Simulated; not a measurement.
# CeCuGa3, r2SCAN +U: a self-consistent calculation at fixed positions

Program: an electronic-structure code (development build), plane waves with its own PAW datasets. The cell matches entry 4344612 of the Crystallography Open Database, at 1.003 times its volume per atom.

## Input

Lengths are in Å, energies in eV and positions fractional. Keys for the starting density, mixing and convergence are left out.

```yaml
crystal:
  lattice:
    - [-2.12668294, 2.12668294, 5.22433102]
    - [2.12668294, -2.12668294, 5.22433102]
    - [2.12668294, 2.12668294, -5.22433102]
  atoms:
    - { symbol: Ce, position: [0.1365, 0.1365, 0.0], spin: 1.0 }
    - { symbol: Cu, position: [0.5221, 0.5221, 0.0], spin: 1.0 }
    - { symbol: Ga, position: [0.8858, 0.3858, 0.5] }
    - { symbol: Ga, position: [0.3858, 0.8858, 0.5] }
    - { symbol: Ga, position: [0.7504, 0.7504, 0.0] }
kpoints:
  mp_grid: { grid: [5, 5, 6], shift: [0.0, 0.0, 0.0] }
magnetization:
  spin_polarized: true
scf:
  occupations: { method: cold, width: 0.037 }
hamiltonian:
  pseudopotentials: { kind: paw }
  xc: r2scan
  hubbard:
    projectors: all-electron-ortho-atomic
    sites:
      - { species: Ce, l: f, u_eff: 6.92 }
      - { species: Cu, l: d, u_eff: 2.29 }
basis:
  ecutwfc: 500
```

## Result

- Free energy: -24593.7080 eV per cell, -4918.7416 eV per atom (its zero depends on the PAW datasets)
- Energy extrapolated to zero smearing: -24593.7081 eV per cell
- Valence electrons: 70
- k-points at the start of the run: 48
- Spin: collinear
- Total spin moment of the cell: about 1.1 μB

Electrons near each atom are the smooth valence density's integral over a sphere (radii in Å: Ce 1.40, Cu 1.40, Ga 1.40). The spheres may overlap, only waves up to 11 Å⁻¹ are summed, and the values aren't ionic charges. The spin moments are the program's own, from other spheres that don't overlap.

| Atom | Electrons | Spin moment, μB |
|---|---|---|
| Ce 1 | 9.23 | 1.03 |
| Cu 2 | 18.79 | 0.00 |
| Ga 3 | 12.16 | 0.00 |
| Ga 4 | 12.16 | 0.00 |
| Ga 5 | 12.38 | 0.00 |

Long-wave Fourier components of the smooth valence density, as its integral over the cell times exp(-iG·r), in electrons:

| h k l | d, Å | Re | Im |
|---|---|---|---|
| 1 1 -1 | 5.224 | 7.17 | 9.37 |
| 0 1 0 | 3.939 | -11.7 | 7.64 |
| 0 1 -1 | 3.939 | -11.7 | 7.64 |
| 1 0 0 | 3.939 | -11.7 | 7.64 |
| 1 0 -1 | 3.939 | -11.7 | 7.64 |
| 0 0 1 | 3.008 | 9.97 | 0.00 |
| 1 -1 0 | 3.008 | 9.98 | 0.00 |
| 1 2 -2 | 2.695 | -15.8 | -4.94 |
| 1 2 -1 | 2.695 | -15.8 | -4.94 |
| 2 1 -2 | 2.695 | -15.8 | -4.94 |
| 2 1 -1 | 2.695 | -15.8 | -4.94 |
| 2 2 -2 | 2.612 | 0.56 | -1.81 |
| 0 2 -1 | 2.607 | 1.92 | -23.7 |
| 1 1 0 | 2.607 | 1.93 | -23.7 |

This state isn't known to be the ground state. An open f shell has many self-consistent states, and a run often ends in a higher one.
